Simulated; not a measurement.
# Ca2Ag4, PBE with spin-orbit coupling: a self-consistent calculation at fixed positions

Program: an electronic-structure code (development build), plane waves with its own PAW datasets. The cell is a known structure type with other elements put in, at an estimated volume. It was generated, and needn't be a real material.

## Input

Lengths are in Å, energies in eV and positions fractional. Keys for the starting density, mixing and convergence are left out.

```yaml
crystal:
  lattice:
    - [-2.343648, 3.609727, 4.103931]
    - [4.687295, 0.0, 0.0]
    - [2.343648, 3.609727, -4.103931]
  atoms:
    - { symbol: Ca, position: [0.8, 0.55, 0.7] }
    - { symbol: Ca, position: [0.2, 0.45, 0.3] }
    - { symbol: Ag, position: [0.22, 0.17, 0.88] }
    - { symbol: Ag, position: [0.62, 0.17, 0.28] }
    - { symbol: Ag, position: [0.78, 0.83, 0.12] }
    - { symbol: Ag, position: [0.38, 0.83, 0.72] }
kpoints:
  mp_grid: { grid: [4, 5, 4], shift: [0.0, 0.0, 0.0] }
magnetization:
  noncollinear: true
  spin_orbit: true
scf:
  occupations: { method: fermi_dirac }
hamiltonian:
  pseudopotentials: { kind: paw_fr }
  xc: pbe
basis:
  ecutwfc: 420
```

## Result

- Free energy: -34007.1706 eV per cell, -5667.8618 eV per atom (its zero depends on the PAW datasets)
- Energy extrapolated to zero smearing: -34007.1273 eV per cell
- Valence electrons: 96
- k-points at the start of the run: 27
- Spin: spinor wavefunctions, with every site's spin moment under 0.01 μB

Electrons near each atom are the smooth valence density's integral over a sphere (radii in Å: Ca 1.40, Ag 1.40). The spheres may overlap, only waves up to 11 Å⁻¹ are summed, and the values aren't ionic charges.

| Atom | Electrons |
|---|---|
| Ca 1 | 8.38 |
| Ca 2 | 8.38 |
| Ag 3 | 18.11 |
| Ag 4 | 18.11 |
| Ag 5 | 18.11 |
| Ag 6 | 18.11 |

Long-wave Fourier components of the smooth valence density, as its integral over the cell times exp(-iG·r), in electrons:

| h k l | d, Å | Re | Im |
|---|---|---|---|
| 0 0 1 | 5.421 | 13.1 | 0.00 |
| 1 0 0 | 5.421 | -13.1 | 0.00 |
| 1 0 -1 | 4.104 | -21.2 | 0.00 |
| 0 1 0 | 4.070 | 15.9 | 0.00 |
| 1 -1 -1 | 4.070 | 15.9 | 0.00 |
| 1 0 1 | 3.610 | 33.2 | 0.00 |
| 0 1 -1 | 2.839 | 18.8 | 0.00 |
| 1 1 0 | 2.839 | -18.8 | 0.00 |
| 1 -1 -2 | 2.839 | 18.8 | 0.00 |
| 2 -1 -1 | 2.839 | -18.8 | 0.00 |
| 0 0 2 | 2.710 | -28.4 | 0.00 |
| 2 0 0 | 2.710 | -28.4 | 0.00 |
| 1 1 1 | 2.701 | 27.8 | 0.00 |
| 1 -1 1 | 2.701 | 27.8 | 0.00 |

This state isn't known to be the ground state.
